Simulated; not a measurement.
# P2Cu2Th, PBE: a self-consistent calculation at fixed positions

Program: an electronic-structure code (development build), plane waves with its own PAW datasets. The cell is disordered. It was generated, and needn't be a real material.

## Input

Lengths are in Å, energies in eV and positions fractional. Keys for the starting density, mixing and convergence are left out.

```yaml
crystal:
  lattice:
    - [5.002157, -0.846656, 1.367273]
    - [0.028251, 4.43593, -0.152226]
    - [0.579114, 0.118916, 4.84143]
  atoms:
    - { symbol: P, position: [0.299246, 0.37736, 0.309192] }
    - { symbol: P, position: [0.179909, 0.896696, 0.538604] }
    - { symbol: Cu, position: [0.634667, 0.73556, 0.456321] }
    - { symbol: Cu, position: [0.452218, 0.86673, 0.010443] }
    - { symbol: Th, position: [0.958087, 0.361833, 0.948164] }
kpoints:
  mp_grid: { grid: [4, 4, 4], shift: [0.5, 0.5, 0.5] }
magnetization:
  spin_polarized: false
scf:
  occupations: { method: fermi_dirac }
  lower_state_search: "off"
hamiltonian:
  pseudopotentials: { kind: paw }
  xc: pbe
basis:
  ecutwfc: 420
```

## Result

- Free energy: -27995.8309 eV per cell, -5599.1662 eV per atom (its zero depends on the PAW datasets)
- Energy extrapolated to zero smearing: -27995.7868 eV per cell
- Valence electrons: 60
- k-points at the start of the run: 32
- Spin: not polarised

Electrons near each atom are the smooth valence density's integral over a sphere (radii in Å: P 1.39, Cu 1.40, Th 1.40). The spheres may overlap, only waves up to 11 Å⁻¹ are summed, and the values aren't ionic charges.

| Atom | Electrons |
|---|---|
| P 1 | 4.68 |
| P 2 | 4.60 |
| Cu 3 | 18.39 |
| Cu 4 | 18.47 |
| Th 5 | 8.51 |

Long-wave Fourier components of the smooth valence density, as its integral over the cell times exp(-iG·r), in electrons:

| h k l | d, Å | Re | Im |
|---|---|---|---|
| 1 0 0 | 4.813 | -19.9 | 3.33 |
| 0 0 1 | 4.529 | 2.89 | -5.57 |
| 0 1 0 | 4.372 | 5.52 | 23.5 |
| 1 0 1 | 4.157 | 0.26 | -4.43 |
| 1 -1 0 | 3.556 | -3.33 | 18.9 |
| 0 1 1 | 3.237 | 11.8 | -6.42 |
| 1 -1 1 | 3.171 | -24.4 | -2.36 |
| 0 1 -1 | 3.061 | 3.64 | -7.11 |
| 1 1 0 | 2.989 | -17.0 | -26.2 |
| 1 1 1 | 2.875 | -0.23 | -2.07 |
| 1 0 -1 | 2.818 | -3.25 | -16.8 |
| 2 0 1 | 2.554 | 12.9 | 23.4 |
| 1 -1 -1 | 2.530 | -26.7 | 5.22 |
| 1 0 2 | 2.425 | -23.2 | 2.97 |

This state isn't known to be the ground state.
